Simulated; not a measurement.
# Ag, a composed functional: a self-consistent calculation at fixed positions

Program: an electronic-structure code (development build), plane waves with its own PAW datasets. The system is an isolated atom, molecule or cluster in a periodic box.

## Input

Lengths are in Å, energies in eV and positions fractional. Keys for the starting density, mixing and convergence are left out.

```yaml
crystal:
  lattice:
    - [10.268664, 0.0, 0.0]
    - [0.0, 10.380756, 0.0]
    - [0.0, 0.0, 10.747608]
  atoms:
    - { symbol: Ag, position: [0.5, 0.5, 0.5], spin: 1.0 }
kpoints:
  mp_grid: { grid: [1, 1, 1], shift: [0.0, 0.0, 0.0] }
magnetization:
  spin_polarized: true
scf:
  occupations: { method: gaussian, width: 0.1292 }
hamiltonian:
  pseudopotentials: { kind: paw }
  xc:
    exchange: { pbe: { weight: 1.0, kappa: 1.248, mu: 0.2677 } }
    correlation: { pbe: { weight: 1.0, beta: 0.0828 } }
basis:
  ecutwfc: 420
```

## Result

- Free energy: -7628.2212 eV per cell, -7628.2212 eV per atom (its zero depends on the PAW datasets)
- Energy extrapolated to zero smearing: -7628.2212 eV per cell
- Valence electrons: 19
- k-points at the start of the run: 1
- Spin: collinear
- Total spin moment of the cell: about 1.0 μB

Electrons near each atom are the smooth valence density's integral over a sphere (radii in Å: Ag 1.40). The spheres may overlap, only waves up to 11 Å⁻¹ are summed, and the values aren't ionic charges. The spin moments are the program's own, from other spheres that don't overlap.

| Atom | Electrons | Spin moment, μB |
|---|---|---|
| Ag 1 | 17.79 | 1.00 |

Long-wave Fourier components of the smooth valence density, as its integral over the cell times exp(-iG·r), in electrons:

| h k l | d, Å | Re | Im |
|---|---|---|---|
| 0 0 1 | 10.748 | -18.3 | 0.00 |
| 0 1 0 | 10.381 | -18.3 | 0.00 |
| 1 0 0 | 10.269 | -18.2 | 0.00 |
| 0 1 1 | 7.467 | 17.6 | 0.00 |
| 0 1 -1 | 7.467 | 17.6 | 0.00 |
| 1 0 1 | 7.425 | 17.6 | 0.00 |
| 1 0 -1 | 7.425 | 17.6 | 0.00 |
| 1 1 0 | 7.300 | 17.6 | 0.00 |
| 1 -1 0 | 7.300 | 17.6 | 0.00 |
| 1 1 1 | 6.039 | -17.0 | 0.00 |
| 1 1 -1 | 6.039 | -17.0 | 0.00 |
| 1 -1 1 | 6.039 | -17.0 | 0.00 |
| 1 -1 -1 | 6.039 | -17.0 | 0.00 |
| 0 0 2 | 5.374 | 16.5 | 0.00 |

This state isn't known to be the ground state.
